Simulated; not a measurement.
# F6KTl2Mo, r2SCAN: a self-consistent calculation at fixed positions

Program: an electronic-structure code (development build), plane waves with its own PAW datasets. The cell is strained, with displaced atoms. It was generated, and needn't be a real material.

## Input

Lengths are in Å, energies in eV and positions fractional. Keys for the starting density, mixing and convergence are left out.

```yaml
crystal:
  lattice:
    - [0.011362, 4.515304, 4.41642]
    - [4.574767, -0.047227, 4.475009]
    - [4.469369, 4.468495, 0.058171]
  atoms:
    - { symbol: F, position: [0.755042, 0.190954, 0.307385] }
    - { symbol: F, position: [0.231613, 0.791586, 0.228363] }
    - { symbol: F, position: [0.196708, 0.793635, 0.769129] }
    - { symbol: F, position: [0.831414, 0.196901, 0.783031] }
    - { symbol: F, position: [0.269154, 0.190688, 0.764552] }
    - { symbol: F, position: [0.786614, 0.77388, 0.244531] }
    - { symbol: K, position: [0.463181, 0.517304, 0.473945] }
    - { symbol: Tl, position: [0.221994, 0.285638, 0.245996] }
    - { symbol: Tl, position: [0.763965, 0.75601, 0.73413] }
    - { symbol: Mo, position: [0.007764, 0.994512, 0.988587] }
kpoints:
  mp_grid: { grid: [4, 4, 4], shift: [0.0, 0.5, 0.0] }
magnetization:
  spin_polarized: false
scf:
  occupations: { method: fermi_dirac }
  lower_state_search: "off"
hamiltonian:
  pseudopotentials: { kind: paw }
  xc: r2scan
basis:
  ecutwfc: 500
```

## Result

- Free energy: -34289.1679 eV per cell, -3428.9168 eV per atom (its zero depends on the PAW datasets)
- Energy extrapolated to zero smearing: -34289.0112 eV per cell
- Valence electrons: 91
- k-points at the start of the run: 32
- Spin: not polarised

Electrons near each atom are the smooth valence density's integral over a sphere (radii in Å: F 0.96, K 1.40, Tl 1.40, Mo 1.40). The spheres may overlap, only waves up to 11 Å⁻¹ are summed, and the values aren't ionic charges.

| Atom | Electrons |
|---|---|
| F 1 | 6.70 |
| F 2 | 6.75 |
| F 3 | 6.78 |
| F 4 | 6.87 |
| F 5 | 6.75 |
| F 6 | 6.75 |
| K 7 | 8.04 |
| Tl 8 | 11.09 |
| Tl 9 | 11.10 |
| Mo 10 | 13.54 |

Long-wave Fourier components of the smooth valence density, as its integral over the cell times exp(-iG·r), in electrons:

| h k l | d, Å | Re | Im |
|---|---|---|---|
| 0 1 0 | 5.256 | 13.4 | 2.13 |
| 1 1 1 | 5.185 | 9.96 | -2.38 |
| 1 0 0 | 5.165 | 13.6 | -2.63 |
| 0 0 1 | 5.095 | 4.65 | -0.27 |
| 1 0 1 | 4.515 | 11.5 | -0.27 |
| 0 1 1 | 4.514 | 10.9 | 6.13 |
| 1 1 0 | 4.415 | 10.9 | 3.49 |
| 1 -1 0 | 3.226 | 19.1 | 1.57 |
| 1 2 1 | 3.199 | 18.2 | -2.68 |
| 1 1 2 | 3.160 | 17.3 | 8.09 |
| 2 1 1 | 3.157 | 18.6 | 10.9 |
| 0 1 -1 | 3.156 | 16.6 | -3.75 |
| 1 0 -1 | 3.116 | 16.8 | -5.32 |
| 0 2 1 | 2.752 | 8.55 | 2.53 |

This state isn't known to be the ground state.
